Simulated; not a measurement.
# Cr2K2S4, r2SCAN +U: a self-consistent calculation at fixed positions

Program: an electronic-structure code (development build), plane waves with its own PAW datasets. The cell is a known structure type with other elements put in, at an estimated volume. It was generated, and needn't be a real material.

## Input

Lengths are in Å, energies in eV and positions fractional. Keys for the starting density, mixing and convergence are left out.

```yaml
crystal:
  lattice:
    - [3.55133778, 5.6600072, 0.0]
    - [3.55133778, -5.6600072, 0.0]
    - [2.15384537, 0.0, -5.00117065]
  atoms:
    - { symbol: Cr, position: [0.999, 0.001, 0.75], spin: 3.0 }
    - { symbol: Cr, position: [0.001, 0.999, 0.25], spin: -3.0 }
    - { symbol: K, position: [0.35, 0.65, 0.75] }
    - { symbol: K, position: [0.65, 0.35, 0.25] }
    - { symbol: S, position: [0.313, 0.083, 0.878] }
    - { symbol: S, position: [0.917, 0.687, 0.622] }
    - { symbol: S, position: [0.687, 0.917, 0.122] }
    - { symbol: S, position: [0.083, 0.313, 0.378] }
kpoints:
  mp_grid: { grid: [3, 3, 4], shift: [0.5, 0.5, 0.5] }
magnetization:
  spin_polarized: true
scf:
  occupations: { method: fermi_dirac }
hamiltonian:
  pseudopotentials: { kind: paw }
  xc: r2scan
  hubbard:
    projectors: all-electron-ortho-atomic
    sites: [{ species: Cr, l: d, u_eff: 3.31 }]
basis:
  ecutwfc: 500
```

## Result

- Free energy: -13477.6721 eV per cell, -1684.7090 eV per atom (its zero depends on the PAW datasets)
- Energy extrapolated to zero smearing: -13477.6275 eV per cell
- Valence electrons: 70
- k-points at the start of the run: 12
- Spin: collinear
- Total spin moment of the cell: about -6.0 μB

Electrons near each atom are the smooth valence density's integral over a sphere (radii in Å: Cr 1.40, K 1.40, S 1.32). The spheres may overlap, only waves up to 11 Å⁻¹ are summed, and the values aren't ionic charges. The spin moments are the program's own, from other spheres that don't overlap.

| Atom | Electrons | Spin moment, μB |
|---|---|---|
| Cr 1 | 13.59 | -3.05 |
| Cr 2 | 13.59 | -3.05 |
| K 3 | 7.82 | 0.00 |
| K 4 | 7.82 | 0.00 |
| S 5 | 5.40 | 0.23 |
| S 6 | 5.40 | 0.23 |
| S 7 | 5.40 | 0.23 |
| S 8 | 5.40 | 0.23 |

Long-wave Fourier components of the smooth valence density, as the integral over the cell of the density times exp(-iG·r), in electrons:

| h k l | d, Å | Re | Im |
|---|---|---|---|
| 1 -1 0 | 5.660 | 22.3 | 0.00 |
| 1 0 0 | 5.652 | 20.5 | 0.00 |
| 0 1 0 | 5.652 | 20.5 | 0.00 |
| 0 1 1 | 4.611 | -5.39 | 0.00 |
| 1 0 1 | 4.611 | 5.39 | 0.00 |
| 1 -1 1 | 3.748 | -1.58 | 0.00 |
| 1 -1 -1 | 3.748 | 1.58 | 0.00 |
| 2 -1 0 | 3.266 | 27.6 | 0.00 |
| 1 -2 0 | 3.266 | 27.6 | 0.00 |
| 1 1 0 | 3.262 | 21.0 | 0.00 |
| 1 0 -1 | 3.235 | -15.8 | 0.00 |
| 0 1 -1 | 3.235 | 15.8 | 0.00 |
| 2 -1 1 | 3.022 | -1.26 | 0.00 |
| 1 -2 -1 | 3.022 | 1.26 | 0.00 |

This state isn't known to be the ground state.
